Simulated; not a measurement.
# Al4Th2, a composed functional: a self-consistent calculation at fixed positions

Program: an electronic-structure code (development build), plane waves with its own PAW datasets. The cell is strained, with displaced atoms. It was generated, and needn't be a real material.

## Input

Lengths are in Å, energies in eV and positions fractional. Keys for the starting density, mixing and convergence are left out.

```yaml
crystal:
  lattice:
    - [4.452553, -0.034746, -0.130986]
    - [-2.256367, 3.645307, 0.117836]
    - [-0.248479, 0.114654, 8.142199]
  atoms:
    - { symbol: Al, position: [0.367105, 0.677875, 0.221552] }
    - { symbol: Al, position: [0.299973, 0.612407, 0.76752] }
    - { symbol: Al, position: [0.697516, 0.332733, 0.226359] }
    - { symbol: Al, position: [0.719026, 0.40734, 0.755313] }
    - { symbol: Th, position: [0.943941, 0.917636, 0.99462] }
    - { symbol: Th, position: [0.945783, 0.024557, 0.485643] }
kpoints:
  mp_grid: { grid: [3, 3, 2], shift: [0, 0, 0] }
magnetization:
  spin_polarized: false
scf:
  occupations: { method: fermi_dirac }
hamiltonian:
  pseudopotentials: { kind: paw }
  xc:
    exchange: hjs_pbesol
    correlation: pbesol
    exx: { coeff: 0.248, omega: 0.255 }
basis:
  ecutwfc: 420
```

## Result

The hybrid ran on the mesh above. Its free energy and density were then corrected to a 5×5×3 mesh, by adding the change that a PBEsol run showed between the two meshes.

- Free energy: -28321.8443 eV per cell, -4720.3074 eV per atom (its zero depends on the PAW datasets)
- Valence electrons: 36
- k-points at the start of the run: 10
- Spin: not polarised

Electrons near each atom are the smooth valence density's integral over a sphere (radii in Å: Al 1.40, Th 1.40). The spheres may overlap, only waves up to 11 Å⁻¹ are summed, and the values aren't ionic charges.

| Atom | Electrons |
|---|---|
| Al 1 | 2.45 |
| Al 2 | 2.41 |
| Al 3 | 2.48 |
| Al 4 | 2.47 |
| Th 5 | 8.64 |
| Th 6 | 8.46 |

Long-wave Fourier components of the smooth valence density, as the integral over the cell of the density times exp(-iG·r), in electrons:

| h k l | d, Å | Re | Im |
|---|---|---|---|
| 0 0 1 | 8.129 | 1.22 | -0.52 |
| 0 0 2 | 4.064 | 7.35 | 1.10 |
| 1 -1 0 | 3.816 | 8.50 | 1.97 |
| 1 0 0 | 3.766 | 8.81 | 4.12 |
| 0 1 0 | 3.627 | 7.12 | 1.98 |
| 1 -1 -1 | 3.545 | -0.02 | -3.21 |
| 1 0 -1 | 3.465 | -0.39 | -0.20 |
| 1 0 1 | 3.371 | 0.13 | 0.26 |
| 1 -1 1 | 3.370 | 0.80 | -2.85 |
| 0 1 1 | 3.347 | -0.92 | 2.22 |
| 0 1 -1 | 3.278 | -0.48 | 3.78 |
| 1 -1 -2 | 2.878 | 7.28 | 0.06 |
| 1 0 -2 | 2.813 | 6.67 | 1.16 |
| 0 1 2 | 2.744 | 6.29 | 1.70 |

This state isn't known to be the ground state.
